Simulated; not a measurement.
# AgIF6H3, r2SCAN: a self-consistent calculation at fixed positions

Program: an electronic-structure code (development build), plane waves with its own PAW datasets. The cell is a known structure type with other elements put in, at an estimated volume, with no exact symmetry. It was generated, and needn't be a real material.

## Input

Lengths are in Å, energies in eV and positions fractional. Keys for the starting density, mixing and convergence are left out.

```yaml
crystal:
  lattice:
    - [4.947585, 0.0, 0.0]
    - [2.407838, 4.906119, 0.0]
    - [1.352697, 2.023051, 5.235993]
  atoms:
    - { symbol: Ag, position: [0.0, 0.0, 0.0] }
    - { symbol: I, position: [0.52212, 0.52248, 0.48254] }
    - { symbol: F, position: [0.7799, 0.4264, 0.7348] }
    - { symbol: F, position: [0.5422, 0.89, 0.3179] }
    - { symbol: F, position: [0.5049, 0.1288, 0.6672] }
    - { symbol: H, position: [0.692883, 0.131804, 0.69924] }
    - { symbol: F, position: [0.271, 0.5785, 0.2407] }
    - { symbol: F, position: [0.87, 0.3415, 0.2739] }
    - { symbol: H, position: [0.938767, 0.269294, 0.44834] }
    - { symbol: F, position: [0.1726, 0.6679, 0.7013] }
    - { symbol: H, position: [0.208726, 0.547688, 0.885459] }
kpoints:
  mp_grid: { grid: [4, 4, 4], shift: [0.0, 0.0, 0.0] }
magnetization:
  spin_polarized: false
scf:
  occupations: { method: fermi_dirac }
  lower_state_search: "off"
hamiltonian:
  pseudopotentials: { kind: paw }
  xc: r2scan
basis:
  ecutwfc: 500
```

## Result

- Free energy: -20020.8214 eV per cell, -1820.0747 eV per atom (its zero depends on the PAW datasets)
- Energy extrapolated to zero smearing: -20020.7850 eV per cell
- Valence electrons: 81
- k-points at the start of the run: 36
- Spin: not polarised

Electrons near each atom are the smooth valence density's integral over a sphere (radii in Å: Ag 1.40, I 1.40, F 0.96, H 0.66). The spheres may overlap, only waves up to 11 Å⁻¹ are summed, and the values aren't ionic charges.

| Atom | Electrons |
|---|---|
| Ag 1 | 18.04 |
| I 2 | 16.26 |
| F 3 | 6.84 |
| F 4 | 6.79 |
| F 5 | 6.91 |
| H 6 | 1.04 |
| F 7 | 6.82 |
| F 8 | 6.92 |
| H 9 | 1.00 |
| F 10 | 6.90 |
| H 11 | 0.92 |

Long-wave Fourier components of the smooth valence density, as its integral over the cell times exp(-iG·r), in electrons:

| h k l | d, Å | Re | Im |
|---|---|---|---|
| 0 0 1 | 5.236 | -6.60 | -1.03 |
| 0 1 0 | 4.576 | -5.71 | 0.59 |
| 1 0 0 | 4.433 | -1.16 | 2.97 |
| 0 1 1 | 4.298 | 28.0 | 0.57 |
| 1 1 0 | 4.069 | 27.6 | -2.50 |
| 1 1 1 | 4.033 | -1.30 | 3.55 |
| 1 0 1 | 3.491 | 26.9 | -1.45 |
| 1 0 -1 | 3.285 | 28.4 | -4.49 |
| 0 1 -1 | 2.958 | 16.9 | -1.29 |
| 1 1 -1 | 2.750 | 11.7 | 1.87 |
| 0 1 2 | 2.737 | 9.50 | 0.59 |
| 1 1 2 | 2.716 | 26.4 | -2.27 |
| 1 2 1 | 2.708 | 10.6 | -0.36 |
| 1 -1 0 | 2.703 | -1.92 | 3.33 |

This state isn't known to be the ground state.
